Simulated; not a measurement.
# Ba6As4, PBE: a self-consistent calculation at fixed positions

Program: an electronic-structure code (development build), plane waves with its own PAW datasets. The cell is a known structure type with other elements put in, at an estimated volume. It was generated, and needn't be a real material.

## Input

Lengths are in Å, energies in eV and positions fractional. Keys for the starting density, mixing and convergence are left out.

```yaml
crystal:
  lattice:
    - [7.447257, 0.0, 0.0]
    - [0.0, 7.447257, 0.0]
    - [0.0, 0.0, 7.447257]
  atoms:
    - { symbol: Ba, position: [0.0, 0.5, 0.5] }
    - { symbol: Ba, position: [0.0, 0.5, 0.0] }
    - { symbol: Ba, position: [0.5, 0.0, 0.5] }
    - { symbol: Ba, position: [0.0, 0.0, 0.5] }
    - { symbol: Ba, position: [0.5, 0.0, 0.0] }
    - { symbol: Ba, position: [0.5, 0.5, 0.0] }
    - { symbol: As, position: [0.25, 0.25, 0.25] }
    - { symbol: As, position: [0.25, 0.75, 0.75] }
    - { symbol: As, position: [0.75, 0.75, 0.25] }
    - { symbol: As, position: [0.75, 0.25, 0.75] }
kpoints:
  mp_grid: { grid: [3, 3, 3], shift: [0.0, 0.0, 0.0] }
magnetization:
  spin_polarized: false
scf:
  occupations: { method: fermi_dirac }
  lower_state_search: "off"
hamiltonian:
  pseudopotentials: { kind: paw }
  xc: pbe
basis:
  ecutwfc: 420
```

## Result

- Free energy: -55130.2122 eV per cell, -5513.0212 eV per atom (its zero depends on the PAW datasets)
- Energy extrapolated to zero smearing: -55130.2077 eV per cell
- Valence electrons: 120
- k-points at the start of the run: 4
- Spin: not polarised

Electrons near each atom are the smooth valence density's integral over a sphere (radii in Å: Ba 1.40, As 1.40). The spheres may overlap, only waves up to 11 Å⁻¹ are summed, and the values aren't ionic charges.

| Atom | Electrons |
|---|---|
| Ba 1 | 7.42 |
| Ba 2 | 7.42 |
| Ba 3 | 7.42 |
| Ba 4 | 7.42 |
| Ba 5 | 7.42 |
| Ba 6 | 7.42 |
| As 7 | 14.08 |
| As 8 | 14.08 |
| As 9 | 14.08 |
| As 10 | 14.08 |

Long-wave Fourier components of the smooth valence density, as its integral over the cell times exp(-iG·r), in electrons:

| h k l | d, Å | Re | Im |
|---|---|---|---|
| 0 1 1 | 5.266 | -13.1 | 0.00 |
| 0 1 -1 | 5.266 | -13.1 | 0.00 |
| 1 0 1 | 5.266 | -13.1 | 0.00 |
| 1 0 -1 | 5.266 | -13.1 | 0.00 |
| 1 1 0 | 5.266 | -13.1 | 0.00 |
| 1 -1 0 | 5.266 | -13.1 | 0.00 |
| 1 1 1 | 4.300 | 0.00 | 49.7 |
| 1 1 -1 | 4.300 | 0.00 | -49.7 |
| 1 -1 1 | 4.300 | 0.00 | -49.7 |
| 1 -1 -1 | 4.300 | 0.00 | 49.7 |
| 0 0 2 | 3.724 | -17.4 | 0.00 |
| 0 2 0 | 3.724 | -17.4 | 0.00 |
| 2 0 0 | 3.724 | -17.4 | 0.00 |
| 1 1 2 | 3.040 | -6.95 | 0.00 |

This state isn't known to be the ground state.
